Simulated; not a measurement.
# Au2Ca2As2, a composed functional: a self-consistent calculation at fixed positions

Program: an electronic-structure code (development build), plane waves with its own PAW datasets. The cell is a known structure type with other elements put in, at an estimated volume. It was generated, and needn't be a real material.

## Input

Lengths are in Å, energies in eV and positions fractional. Keys for the starting density, mixing and convergence are left out.

```yaml
crystal:
  lattice:
    - [2.240533, 3.880713, 0.0]
    - [-2.240533, 3.880713, 0.0]
    - [0.0, 0.0, 7.577729]
  atoms:
    - { symbol: Au, position: [0.3333, 0.3334, 0.25] }
    - { symbol: Au, position: [0.6666, 0.6667, 0.75] }
    - { symbol: Ca, position: [0.0, 0.0, 0.0] }
    - { symbol: Ca, position: [0.0, 0.0, 0.5] }
    - { symbol: As, position: [0.3333, 0.3334, 0.75] }
    - { symbol: As, position: [0.6666, 0.6667, 0.25] }
kpoints:
  mp_grid: { grid: [5, 5, 3], shift: [0.0, 0.0, 0.0] }
magnetization:
  spin_polarized: false
scf:
  occupations: { method: fermi_dirac }
  lower_state_search: "off"
hamiltonian:
  pseudopotentials: { kind: paw }
  xc: { exchange: b88, correlation: pbe }
basis:
  ecutwfc: 420
```

## Result

- Free energy: -39763.0938 eV per cell, -6627.1823 eV per atom (its zero depends on the PAW datasets)
- Energy extrapolated to zero smearing: -39763.0899 eV per cell
- Valence electrons: 88
- k-points at the start of the run: 18
- Spin: not polarised

Electrons near each atom are the smooth valence density's integral over a sphere (radii in Å: Au 1.40, Ca 1.40, As 1.40). The spheres may overlap, only waves up to 11 Å⁻¹ are summed, and the values aren't ionic charges.

| Atom | Electrons |
|---|---|
| Au 1 | 17.94 |
| Au 2 | 17.94 |
| Ca 3 | 8.43 |
| Ca 4 | 8.43 |
| As 5 | 14.17 |
| As 6 | 14.17 |

Long-wave Fourier components of the smooth valence density, as its integral over the cell times exp(-iG·r), in electrons:

| h k l | d, Å | Re | Im |
|---|---|---|---|
| 0 1 0 | 3.881 | -12.4 | 0.01 |
| 1 0 0 | 3.881 | -12.4 | -0.01 |
| 1 1 0 | 3.881 | -12.3 | 0.00 |
| 0 0 2 | 3.789 | -37.3 | 0.00 |
| 0 1 1 | 3.454 | -3.65 | 0.00 |
| 0 1 -1 | 3.454 | 3.65 | 0.00 |
| 1 0 1 | 3.454 | -3.65 | 0.00 |
| 1 0 -1 | 3.454 | 3.65 | 0.00 |
| 1 1 1 | 3.454 | 3.65 | 0.00 |
| 1 1 -1 | 3.454 | -3.65 | 0.00 |
| 0 1 2 | 2.711 | 30.2 | -0.01 |
| 0 1 -2 | 2.711 | 30.2 | -0.01 |
| 1 0 2 | 2.711 | 30.2 | 0.01 |
| 1 0 -2 | 2.711 | 30.2 | 0.01 |

This state isn't known to be the ground state.
